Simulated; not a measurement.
# Na4Ag2Sb, PBE: a self-consistent calculation at fixed positions

Program: an electronic-structure code (development build), plane waves with its own PAW datasets. The cell is a crystal's, with a point defect. It was generated, and needn't be a real material.

## Input

Lengths are in Å, energies in eV and positions fractional. Keys for the starting density, mixing and convergence are left out.

```yaml
crystal:
  lattice:
    - [4.607808, 3.697694, 0.017976]
    - [4.661187, -3.764916, 0.016391]
    - [-0.020673, -0.001201, -5.562606]
  atoms:
    - { symbol: Na, position: [0.683312, 0.984525, 0.755388] }
    - { symbol: Na, position: [0.350782, 0.017422, 0.255494] }
    - { symbol: Na, position: [0.972674, 0.678638, 0.24575] }
    - { symbol: Na, position: [0.031577, 0.314206, 0.737166] }
    - { symbol: Ag, position: [0.51972, 0.483337, 0.007381] }
    - { symbol: Ag, position: [0.503959, 0.473105, 0.509819] }
    - { symbol: Sb, position: [0.218124, 0.76216, 0.763277] }
kpoints:
  mp_grid: { grid: [3, 3, 3], shift: [0.5, 0.0, 0.0] }
magnetization:
  spin_polarized: false
scf:
  occupations: { method: cold, width: 0.0146 }
  lower_state_search: "off"
hamiltonian:
  pseudopotentials: { kind: paw }
  xc: pbe
basis:
  ecutwfc: 420
```

## Result

- Free energy: -27611.7898 eV per cell, -3944.5414 eV per atom (its zero depends on the PAW datasets)
- Energy extrapolated to zero smearing: -27611.7898 eV per cell
- Valence electrons: 89
- k-points at the start of the run: 14
- Spin: not polarised

Electrons near each atom are the smooth valence density's integral over a sphere (radii in Å: Na 1.40, Ag 1.40, Sb 1.40). The spheres may overlap, only waves up to 11 Å⁻¹ are summed, and the values aren't ionic charges.

| Atom | Electrons |
|---|---|
| Na 1 | 8.26 |
| Na 2 | 8.22 |
| Na 3 | 8.24 |
| Na 4 | 8.26 |
| Ag 5 | 18.09 |
| Ag 6 | 18.09 |
| Sb 7 | 13.26 |

Long-wave Fourier components of the smooth valence density, as its integral over the cell times exp(-iG·r), in electrons:

| h k l | d, Å | Re | Im |
|---|---|---|---|
| 0 1 0 | 5.854 | -23.2 | 7.90 |
| 1 0 0 | 5.772 | -23.3 | -9.31 |
| 0 0 1 | 5.562 | 0.64 | 12.9 |
| 1 1 0 | 4.634 | 25.7 | 4.39 |
| 0 1 -1 | 4.041 | -0.93 | 1.64 |
| 0 1 1 | 4.024 | 1.08 | 3.64 |
| 1 0 -1 | 4.015 | -0.92 | -2.15 |
| 1 0 1 | 3.995 | 0.83 | 4.46 |
| 1 -1 0 | 3.731 | 8.74 | -8.35 |
| 1 1 -1 | 3.574 | 2.43 | -12.7 |
| 1 1 1 | 3.547 | 0.07 | 10.3 |
| 1 -1 -1 | 3.099 | 22.0 | 5.84 |
| 1 -1 1 | 3.098 | -23.4 | -7.68 |
| 0 2 0 | 2.927 | 19.4 | 7.40 |

This state isn't known to be the ground state.
